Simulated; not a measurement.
# BaNdNiO5, r2SCAN +U: a self-consistent calculation at fixed positions

Program: an electronic-structure code (development build), plane waves with its own PAW datasets. The cell is a crystal's, with a point defect. It was generated, and needn't be a real material.

## Input

Lengths are in Å, energies in eV and positions fractional. Keys for the starting density, mixing and convergence are left out.

```yaml
crystal:
  lattice:
    - [-0.087508, 6.071078, -0.062402]
    - [3.716907, -0.056485, 0.031879]
    - [1.766207, 3.068568, -5.919556]
  atoms:
    - { symbol: Ba, position: [0.008283, 0.00163, 0.00129] }
    - { symbol: Nd, position: [0.304339, 0.790229, 0.405445] }
    - { symbol: Ni, position: [0.488891, 0.483915, 0.003644] }
    - { symbol: O, position: [0.108582, 0.363724, 0.274217] }
    - { symbol: O, position: [0.603145, 0.349829, 0.288675] }
    - { symbol: O, position: [0.88004, 0.653941, 0.708135] }
    - { symbol: O, position: [0.406964, 0.635657, 0.700888] }
    - { symbol: O, position: [0.503182, 0.017667, 0.988854] }
kpoints:
  mp_grid: { grid: [4, 5, 3], shift: [0.5, 0.5, 0.5] }
magnetization:
  spin_polarized: false
scf:
  occupations: { method: fermi_dirac }
hamiltonian:
  pseudopotentials: { kind: paw }
  xc: r2scan
  hubbard:
    projectors: all-electron-ortho-atomic
    sites: [{ species: Nd, l: f, u: 5.15, j: 0.45 }]
basis:
  ecutwfc: 500
```

## Result

- Free energy: -21993.0937 eV per cell, -2749.1367 eV per atom (its zero depends on the PAW datasets)
- Energy extrapolated to zero smearing: -21992.9725 eV per cell
- Valence electrons: 72
- k-points at the start of the run: 30
- Spin: not polarised

Electrons near each atom are the smooth valence density's integral over a sphere (radii in Å: Ba 1.40, Nd 1.40, Ni 1.38, O 0.95). The spheres may overlap, only waves up to 11 Å⁻¹ are summed, and the values aren't ionic charges.

| Atom | Electrons |
|---|---|
| Ba 1 | 7.33 |
| Nd 2 | 11.36 |
| Ni 3 | 17.84 |
| O 4 | 5.52 |
| O 5 | 5.51 |
| O 6 | 5.43 |
| O 7 | 5.44 |
| O 8 | 5.67 |

Eigenvalues of the Hubbard occupation matrices (for one spin):

- Nd 2 4f: 0.01 0.02 0.02 0.05 0.06 0.35 0.99

Long-wave Fourier components of the smooth valence density, as its integral over the cell times exp(-iG·r), in electrons:

| h k l | d, Å | Re | Im |
|---|---|---|---|
| 0 0 1 | 5.903 | 14.6 | -6.31 |
| 1 0 1 | 5.442 | -17.7 | 7.78 |
| 1 0 0 | 5.353 | -19.1 | -10.5 |
| 0 1 0 | 3.561 | -15.1 | 5.44 |
| 0 1 1 | 3.527 | -14.4 | -9.01 |
| 1 0 2 | 3.333 | -9.40 | -6.24 |
| 1 0 -1 | 3.272 | -7.25 | 3.12 |
| 1 -1 0 | 3.211 | 6.98 | -0.40 |
| 1 1 1 | 3.128 | 5.86 | 2.03 |
| 2 0 1 | 3.034 | 9.80 | -0.16 |
| 0 0 2 | 2.951 | 7.66 | 4.25 |
| 1 -1 1 | 2.850 | 17.0 | 2.82 |
| 1 -1 -1 | 2.792 | 15.8 | -5.05 |
| 1 1 0 | 2.768 | 16.0 | -0.24 |

This state isn't known to be the ground state.
